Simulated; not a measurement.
# Si4Cu4Nb5, r2SCAN +U: a self-consistent calculation at fixed positions

Program: an electronic-structure code (development build), plane waves with its own PAW datasets. The cell is strained, with displaced atoms. It was generated, and needn't be a real material.

## Input

Lengths are in Å, energies in eV and positions fractional. Keys for the starting density, mixing and convergence are left out.

```yaml
crystal:
  lattice:
    - [0.011512, -0.034425, 3.642659]
    - [5.183446, -5.221017, 1.886341]
    - [5.074342, 5.123425, -1.853758]
  atoms:
    - { symbol: Si, position: [0.250543, 0.199132, 0.662671] }
    - { symbol: Si, position: [0.465345, 0.305867, 0.227947] }
    - { symbol: Si, position: [0.731286, 0.791987, 0.308557] }
    - { symbol: Si, position: [0.44988, 0.672781, 0.784249] }
    - { symbol: Cu, position: [0.457259, 0.660951, 0.466032] }
    - { symbol: Cu, position: [0.01142, 0.515314, 0.694018] }
    - { symbol: Cu, position: [0.58457, 0.30533, 0.508425] }
    - { symbol: Cu, position: [0.85037, 0.518775, 0.288124] }
    - { symbol: Nb, position: [0.200567, 0.024837, 0.340816] }
    - { symbol: Nb, position: [0.228193, 0.699332, 0.069714] }
    - { symbol: Nb, position: [0.887652, 0.955569, 0.676034] }
    - { symbol: Nb, position: [0.766598, 0.322708, 0.853581] }
    - { symbol: Nb, position: [0.472623, 0.020812, 0.040489] }
kpoints:
  mp_grid: { grid: [5, 3, 3], shift: [0.0, 0.5, 0.0] }
magnetization:
  spin_polarized: false
scf:
  occupations: { method: cold, width: 0.193 }
  lower_state_search: "off"
hamiltonian:
  pseudopotentials: { kind: paw }
  xc: r2scan
  hubbard:
    projectors: all-electron-ortho-atomic
    sites: [{ species: Cu, l: d, u_eff: 2.72 }]
basis:
  ecutwfc: 500
```

## Result

- Free energy: -51897.3005 eV per cell, -3992.1000 eV per atom (its zero depends on the PAW datasets)
- Energy extrapolated to zero smearing: -51897.2968 eV per cell
- Valence electrons: 157
- k-points at the start of the run: 23
- Spin: not polarised

Electrons near each atom are the smooth valence density's integral over a sphere (radii in Å: Si 1.40, Cu 1.40, Nb 1.40). The spheres may overlap, only waves up to 11 Å⁻¹ are summed, and the values aren't ionic charges.

| Atom | Electrons |
|---|---|
| Si 1 | 4.25 |
| Si 2 | 3.86 |
| Si 3 | 4.67 |
| Si 4 | 3.89 |
| Cu 5 | 19.17 |
| Cu 6 | 19.27 |
| Cu 7 | 19.41 |
| Cu 8 | 19.23 |
| Nb 9 | 11.56 |
| Nb 10 | 11.45 |
| Nb 11 | 11.34 |
| Nb 12 | 11.54 |
| Nb 13 | 11.43 |

Eigenvalues of the Hubbard occupation matrices (for one spin):

- Cu 5 3d: 0.96 0.97 0.98 0.98 0.99
- Cu 6 3d: 0.95 0.97 0.97 0.98 0.98
- Cu 7 3d: 0.95 0.97 0.98 0.98 0.98
- Cu 8 3d: 0.95 0.97 0.98 0.98 0.99

Long-wave Fourier components of the smooth valence density, as its integral over the cell times exp(-iG·r), in electrons:

| h k l | d, Å | Re | Im |
|---|---|---|---|
| 0 1 0 | 7.340 | -27.2 | 2.56 |
| 0 0 1 | 7.202 | -30.7 | -1.79 |
| 0 1 -1 | 5.154 | 6.57 | 5.59 |
| 0 1 1 | 5.128 | 29.5 | 0.33 |
| 0 2 0 | 3.670 | 17.8 | -9.96 |
| 0 0 2 | 3.601 | 0.57 | 0.28 |
| 1 1 -1 | 3.454 | 7.28 | 1.44 |
| 1 1 0 | 3.439 | 7.20 | -11.5 |
| 1 0 -1 | 3.426 | 15.8 | -21.9 |
| 1 0 0 | 3.414 | -4.46 | 10.6 |
| 0 2 -1 | 3.276 | 15.5 | 5.07 |
| 0 2 1 | 3.263 | -10.8 | 0.36 |
| 0 1 -2 | 3.239 | 7.11 | 3.64 |
| 0 1 2 | 3.227 | 15.8 | -4.92 |

This state isn't known to be the ground state.
